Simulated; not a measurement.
# Ni2B2Na, r2SCAN: a self-consistent calculation at fixed positions

Program: an electronic-structure code (development build), plane waves with its own PAW datasets. The cell is a crystal's, with a point defect. It was generated, and needn't be a real material.

## Input

Lengths are in Å, energies in eV and positions fractional. Keys for the starting density, mixing and convergence are left out.

```yaml
crystal:
  lattice:
    - [2.619366, 4.363242, -0.192676]
    - [-2.411466, 4.243211, -0.091486]
    - [-0.062723, -0.101694, 3.152182]
  atoms:
    - { symbol: Ni, position: [0.512394, 0.457773, 0.468911] }
    - { symbol: Ni, position: [0.985604, 0.49909, 0.459139] }
    - { symbol: B, position: [0.346882, 0.295515, 0.993703] }
    - { symbol: B, position: [0.638191, 0.690612, 0.048581] }
    - { symbol: Na, position: [0.98032, 0.044525, 0.983241] }
kpoints:
  mp_grid: { grid: [4, 4, 6], shift: [0.0, 0.5, 0.5] }
magnetization:
  spin_polarized: false
scf:
  occupations: { method: fermi_dirac, width: 0.015 }
  lower_state_search: "off"
hamiltonian:
  pseudopotentials: { kind: paw }
  xc: r2scan
basis:
  ecutwfc: 500
```

## Result

- Free energy: -13489.3208 eV per cell, -2697.8642 eV per atom (its zero depends on the PAW datasets)
- Energy extrapolated to zero smearing: -13489.3196 eV per cell
- Valence electrons: 51
- k-points at the start of the run: 48
- Spin: not polarised

Electrons near each atom are the smooth valence density's integral over a sphere (radii in Å: Ni 1.38, B 1.15, Na 1.40). The spheres may overlap, only waves up to 11 Å⁻¹ are summed, and the values aren't ionic charges.

| Atom | Electrons |
|---|---|
| Ni 1 | 17.88 |
| Ni 2 | 17.81 |
| B 3 | 2.51 |
| B 4 | 2.50 |
| Na 5 | 8.47 |

Long-wave Fourier components of the smooth valence density, as its integral over the cell times exp(-iG·r), in electrons:

| h k l | d, Å | Re | Im |
|---|---|---|---|
| 1 0 0 | 4.426 | 4.99 | 3.46 |
| 1 1 0 | 4.293 | 5.00 | 0.02 |
| 0 1 0 | 4.252 | -24.5 | -6.31 |
| 0 0 1 | 3.145 | -17.6 | -6.00 |
| 1 0 -1 | 2.648 | 4.58 | -1.48 |
| 1 1 -1 | 2.618 | 5.21 | -3.68 |
| 2 1 0 | 2.538 | -16.6 | -3.69 |
| 0 1 1 | 2.529 | 28.8 | 7.77 |
| 0 1 -1 | 2.528 | 29.2 | -4.79 |
| 1 -1 0 | 2.512 | 6.55 | -2.79 |
| 1 0 1 | 2.487 | 5.96 | -1.27 |
| 1 1 1 | 2.463 | 5.15 | -0.54 |
| 1 2 0 | 2.439 | 8.14 | -6.41 |
| 2 0 0 | 2.213 | 27.5 | 1.71 |

This state isn't known to be the ground state.
